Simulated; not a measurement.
# MnGa6Ca2, a composed functional: a self-consistent calculation at fixed positions

Program: an electronic-structure code (development build), plane waves with its own PAW datasets. The cell is a known structure type with other elements put in, at an estimated volume. It was generated, and needn't be a real material.

## Input

Lengths are in Å, energies in eV and positions fractional. Keys for the starting density, mixing and convergence are left out.

```yaml
crystal:
  lattice:
    - [0.0, 4.401518, 4.401518]
    - [4.401518, 0.0, 4.401518]
    - [4.401518, 4.401518, 0.0]
  atoms:
    - { symbol: Mn, position: [0.5, 0.5, 0.5] }
    - { symbol: Ga, position: [0.7812, 0.2188, 0.2188] }
    - { symbol: Ga, position: [0.2188, 0.7812, 0.2188] }
    - { symbol: Ga, position: [0.2188, 0.7812, 0.7812] }
    - { symbol: Ga, position: [0.7812, 0.2188, 0.7812] }
    - { symbol: Ga, position: [0.2188, 0.2188, 0.7812] }
    - { symbol: Ga, position: [0.7812, 0.7812, 0.2188] }
    - { symbol: Ca, position: [0.25, 0.25, 0.25] }
    - { symbol: Ca, position: [0.75, 0.75, 0.75] }
kpoints:
  mp_grid: { grid: [2, 2, 2], shift: [0, 0, 0] }
magnetization:
  spin_polarized: false
scf:
  occupations: { method: cold, width: 0.0264 }
hamiltonian:
  pseudopotentials: { kind: paw }
  xc:
    exchange: pbe
    correlation: pbe
    exx: { coeff: 0.396, omega: 0.262 }
basis:
  ecutwfc: 420
```

## Result

The hybrid ran on the mesh above. Its free energy and density were then corrected to a 4×4×4 mesh, by adding the change that a PBE run showed between the two meshes.

- Free energy: -30235.6652 eV per cell, -3359.5184 eV per atom (its zero depends on the PAW datasets)
- Valence electrons: 113
- k-points at the start of the run: 3
- Spin: not polarised

Electrons near each atom are the smooth valence density's integral over a sphere (radii in Å: Mn 1.40, Ga 1.40, Ca 1.40). The spheres may overlap, only waves up to 11 Å⁻¹ are summed, and the values aren't ionic charges.

| Atom | Electrons |
|---|---|
| Mn 1 | 14.71 |
| Ga 2 | 12.06 |
| Ga 3 | 12.06 |
| Ga 4 | 12.06 |
| Ga 5 | 12.06 |
| Ga 6 | 12.06 |
| Ga 7 | 12.06 |
| Ca 8 | 8.49 |
| Ca 9 | 8.49 |

Long-wave Fourier components of the smooth valence density, as its integral over the cell times exp(-iG·r), in electrons:

| h k l | d, Å | Re | Im |
|---|---|---|---|
| 0 0 1 | 5.082 | -0.04 | 0.00 |
| 0 1 0 | 5.082 | -0.04 | 0.00 |
| 1 0 0 | 5.082 | -0.04 | 0.00 |
| 1 1 1 | 5.082 | -0.04 | 0.00 |
| 0 1 1 | 4.402 | 21.2 | 0.00 |
| 1 0 1 | 4.402 | 21.2 | 0.00 |
| 1 1 0 | 4.402 | 21.2 | 0.00 |
| 0 1 -1 | 3.112 | 6.39 | 0.00 |
| 1 0 -1 | 3.112 | 6.39 | 0.00 |
| 1 1 2 | 3.112 | 6.39 | 0.00 |
| 1 2 1 | 3.112 | 6.39 | 0.00 |
| 1 -1 0 | 3.112 | 6.39 | 0.00 |
| 2 1 1 | 3.112 | 6.39 | 0.00 |
| 0 1 2 | 2.654 | -12.3 | 0.00 |

This state isn't known to be the ground state.
